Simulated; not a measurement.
# Se8Ge2Sr4, r2SCAN: a self-consistent calculation at fixed positions

Program: an electronic-structure code (development build), plane waves with its own PAW datasets. The cell is a crystal's, with a point defect. It was generated, and needn't be a real material.

## Input

Lengths are in Å, energies in eV and positions fractional. Keys for the starting density, mixing and convergence are left out.

```yaml
crystal:
  lattice:
    - [-10.178399, -0.129132, 0.00766]
    - [-0.068952, -5.20392, 3.625298]
    - [0.063432, 5.234332, 3.668563]
  atoms:
    - { symbol: Se, position: [0.441064, 0.184411, 0.62192] }
    - { symbol: Se, position: [0.564792, 0.570233, 0.128937] }
    - { symbol: Se, position: [0.059408, 0.150397, 0.537796] }
    - { symbol: Ge, position: [0.953799, 0.556901, 0.15624] }
    - { symbol: Sr, position: [0.758474, 0.30717, 0.75368] }
    - { symbol: Sr, position: [0.241369, 0.784216, 0.356013] }
    - { symbol: Se, position: [0.74372, 0.868879, 0.655394] }
    - { symbol: Se, position: [0.246004, 0.684432, 0.826034] }
    - { symbol: Ge, position: [0.736133, 0.769871, 0.303502] }
    - { symbol: Se, position: [0.248945, 0.357797, 0.784405] }
    - { symbol: Se, position: [0.754013, 0.122134, 0.252829] }
    - { symbol: Se, position: [0.232894, 0.315249, 0.151471] }
    - { symbol: Sr, position: [0.995498, 0.040411, 0.019167] }
    - { symbol: Sr, position: [0.498966, 0.037448, 0.019171] }
kpoints:
  mp_grid: { grid: [2, 3, 3], shift: [0.0, 0.0, 0.5] }
magnetization:
  spin_polarized: false
scf:
  occupations: { method: cold, width: 0.0521 }
  lower_state_search: "off"
hamiltonian:
  pseudopotentials: { kind: paw }
  xc: r2scan
basis:
  ecutwfc: 500
```

## Result

- Free energy: -66661.8783 eV per cell, -4761.5627 eV per atom (its zero depends on the PAW datasets)
- Energy extrapolated to zero smearing: -66661.8765 eV per cell
- Valence electrons: 196
- k-points at the start of the run: 10
- Spin: not polarised

Electrons near each atom are the smooth valence density's integral over a sphere (radii in Å: Se 1.40, Ge 1.40, Sr 1.40). The spheres may overlap, only waves up to 11 Å⁻¹ are summed, and the values aren't ionic charges.

| Atom | Electrons |
|---|---|
| Se 1 | 15.13 |
| Se 2 | 15.19 |
| Se 3 | 15.03 |
| Ge 4 | 12.76 |
| Sr 5 | 8.13 |
| Sr 6 | 8.07 |
| Se 7 | 15.42 |
| Se 8 | 15.55 |
| Ge 9 | 13.51 |
| Se 10 | 15.58 |
| Se 11 | 15.20 |
| Se 12 | 15.14 |
| Sr 13 | 8.07 |
| Sr 14 | 8.02 |

Long-wave Fourier components of the smooth valence density, as the integral over the cell of the density times exp(-iG·r), in electrons:

| h k l | d, Å | Re | Im |
|---|---|---|---|
| 1 0 0 | 10.176 | 0.52 | -2.81 |
| 0 0 1 | 6.002 | 8.91 | -7.26 |
| 0 1 0 | 5.955 | 4.73 | -16.0 |
| 0 1 -1 | 5.218 | -40.8 | -1.38 |
| 1 0 -1 | 5.200 | -30.9 | -3.21 |
| 1 1 0 | 5.175 | -19.4 | 20.5 |
| 1 0 1 | 5.140 | 22.5 | -17.1 |
| 1 -1 0 | 5.104 | 23.5 | 26.3 |
| 2 0 0 | 5.088 | -40.1 | -9.41 |
| 1 1 -1 | 4.691 | 19.9 | -1.12 |
| 1 -1 1 | 4.596 | -8.59 | -3.32 |
| 2 0 -1 | 3.907 | 14.4 | 8.15 |
| 2 1 0 | 3.899 | 8.74 | -11.9 |
| 2 0 1 | 3.856 | -2.41 | -9.44 |

This state isn't known to be the ground state.
